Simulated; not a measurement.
# O8Er2Cr2, PBE: a self-consistent calculation at fixed positions

Program: an electronic-structure code (development build), plane waves with its own PAW datasets. The cell is strained, with displaced atoms. It was generated, and needn't be a real material.

## Input

Lengths are in Å, energies in eV and positions fractional. Keys for the starting density, mixing and convergence are left out.

```yaml
crystal:
  lattice:
    - [-3.609806, 3.61781, 3.160147]
    - [3.657398, -3.532142, 3.116784]
    - [3.513549, 3.435885, -3.062584]
  atoms:
    - { symbol: O, position: [0.650812, 0.211746, 0.461509] }
    - { symbol: O, position: [0.197872, 0.240361, 0.552574] }
    - { symbol: O, position: [0.278727, 0.212553, 0.064663] }
    - { symbol: O, position: [0.187977, 0.605026, 0.926228] }
    - { symbol: O, position: [0.373654, 0.81244, 0.565109] }
    - { symbol: O, position: [0.782416, 0.354879, 0.079521] }
    - { symbol: O, position: [0.739016, 0.803183, 0.939459] }
    - { symbol: O, position: [0.824895, 0.736785, 0.442923] }
    - { symbol: Er, position: [0.885186, 0.114734, 0.769003] }
    - { symbol: Er, position: [0.11829, 0.848494, 0.23488] }
    - { symbol: Cr, position: [0.620957, 0.379383, 0.266715] }
    - { symbol: Cr, position: [0.3883, 0.625189, 0.748042] }
kpoints:
  mp_grid: { grid: [4, 4, 4], shift: [0.5, 0.5, 0.5] }
magnetization:
  spin_polarized: false
scf:
  occupations: { method: fermi_dirac }
  lower_state_search: "off"
hamiltonian:
  pseudopotentials: { kind: paw }
  xc: pbe
basis:
  ecutwfc: 420
```

## Result

- Free energy: -35476.3216 eV per cell, -2956.3601 eV per atom (its zero depends on the PAW datasets)
- Energy extrapolated to zero smearing: -35475.7235 eV per cell
- Valence electrons: 120
- k-points at the start of the run: 32
- Spin: not polarised

Electrons near each atom are the smooth valence density's integral over a sphere (radii in Å: O 0.95, Er 1.40, Cr 1.40). The spheres may overlap, only waves up to 11 Å⁻¹ are summed, and the values aren't ionic charges.

| Atom | Electrons |
|---|---|
| O 1 | 5.67 |
| O 2 | 5.59 |
| O 3 | 5.75 |
| O 4 | 5.67 |
| O 5 | 5.69 |
| O 6 | 5.71 |
| O 7 | 5.74 |
| O 8 | 5.70 |
| Er 9 | 20.09 |
| Er 10 | 20.08 |
| Cr 11 | 16.25 |
| Cr 12 | 15.31 |

Long-wave Fourier components of the smooth valence density, as its integral over the cell times exp(-iG·r), in electrons:

| h k l | d, Å | Re | Im |
|---|---|---|---|
| 1 -1 0 | 5.097 | 1.81 | -1.19 |
| 0 0 1 | 4.959 | 1.68 | 0.47 |
| 0 1 0 | 4.758 | 6.32 | 1.62 |
| 1 0 0 | 4.753 | 8.86 | 0.75 |
| 1 0 -1 | 4.685 | 10.0 | 0.12 |
| 0 1 -1 | 4.624 | -6.77 | -3.35 |
| 1 -1 -1 | 3.584 | 58.7 | -0.91 |
| 1 -1 1 | 3.525 | -56.6 | 6.60 |
| 1 1 -1 | 3.137 | -2.39 | 2.96 |
| 1 -2 0 | 2.874 | 2.16 | 4.78 |
| 2 -1 -1 | 2.871 | -5.41 | -0.10 |
| 2 -1 0 | 2.870 | 3.34 | 0.55 |
| 0 1 1 | 2.853 | -0.19 | 3.32 |
| 1 0 1 | 2.836 | 4.69 | -1.01 |

This state isn't known to be the ground state.
